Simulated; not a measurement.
# S4Br4Sb4, a composed functional: a self-consistent calculation at fixed positions

Program: an electronic-structure code (development build), plane waves with its own PAW datasets. The cell is disordered. It was generated, and needn't be a real material.

## Input

Lengths are in Å, energies in eV and positions fractional. Keys for the starting density, mixing and convergence are left out.

```yaml
crystal:
  lattice:
    - [6.28384, 0.969713, -0.09921]
    - [0.296494, 7.425704, 0.617581]
    - [-0.44775, -1.010032, 6.974422]
  atoms:
    - { symbol: S, position: [0.641822, 0.849876, 0.838663] }
    - { symbol: S, position: [0.987902, 0.478447, 0.14309] }
    - { symbol: S, position: [0.662443, 0.850787, 0.302373] }
    - { symbol: S, position: [0.306642, 0.312738, 0.613729] }
    - { symbol: Br, position: [0.865414, 0.116215, 0.140898] }
    - { symbol: Br, position: [0.513831, 0.407441, 0.297787] }
    - { symbol: Br, position: [0.235348, 0.780327, 0.346598] }
    - { symbol: Br, position: [0.58349, 0.480538, 0.896766] }
    - { symbol: Sb, position: [0.132567, 0.769266, 0.900327] }
    - { symbol: Sb, position: [0.778791, 0.133041, 0.60803] }
    - { symbol: Sb, position: [0.307246, 0.152908, 0.997166] }
    - { symbol: Sb, position: [0.864087, 0.551625, 0.574008] }
kpoints:
  mp_grid: { grid: [3, 3, 3], shift: [0.0, 0.0, 0.0] }
magnetization:
  spin_polarized: false
scf:
  occupations: { method: fermi_dirac }
  lower_state_search: "off"
hamiltonian:
  pseudopotentials: { kind: paw }
  xc: { exchange: r2scan, correlation: pbesol }
basis:
  ecutwfc: 500
```

## Result

- Free energy: -40857.3668 eV per cell, -3404.7806 eV per atom (its zero depends on the PAW datasets)
- Energy extrapolated to zero smearing: -40857.2429 eV per cell
- Valence electrons: 112
- k-points at the start of the run: 14
- Spin: not polarised

Electrons near each atom are the smooth valence density's integral over a sphere (radii in Å: S 1.32, Br 1.40, Sb 1.40). The spheres may overlap, only waves up to 11 Å⁻¹ are summed, and the values aren't ionic charges.

| Atom | Electrons |
|---|---|
| S 1 | 5.07 |
| S 2 | 4.96 |
| S 3 | 4.93 |
| S 4 | 5.01 |
| Br 5 | 6.02 |
| Br 6 | 6.06 |
| Br 7 | 5.97 |
| Br 8 | 6.00 |
| Sb 9 | 12.68 |
| Sb 10 | 12.63 |
| Sb 11 | 12.65 |
| Sb 12 | 12.67 |

Long-wave Fourier components of the smooth valence density, as its integral over the cell times exp(-iG·r), in electrons:

| h k l | d, Å | Re | Im |
|---|---|---|---|
| 0 1 0 | 7.314 | -0.83 | -2.51 |
| 0 0 1 | 7.019 | 5.47 | 9.34 |
| 1 0 0 | 6.218 | 5.98 | 6.44 |
| 1 1 0 | 5.239 | 0.78 | 7.07 |
| 0 1 -1 | 5.183 | 11.3 | 1.85 |
| 0 1 1 | 4.954 | 8.70 | 2.39 |
| 1 0 -1 | 4.877 | 1.47 | -27.6 |
| 1 0 1 | 4.460 | -7.53 | -19.2 |
| 1 1 -1 | 4.434 | 2.89 | -0.88 |
| 1 -1 0 | 4.357 | -6.57 | -13.3 |
| 1 1 1 | 3.997 | -4.41 | -1.34 |
| 1 -1 -1 | 3.763 | 2.40 | -7.00 |
| 0 2 0 | 3.657 | -5.25 | -11.2 |
| 1 -1 1 | 3.643 | 12.7 | -12.6 |

This state isn't known to be the ground state.
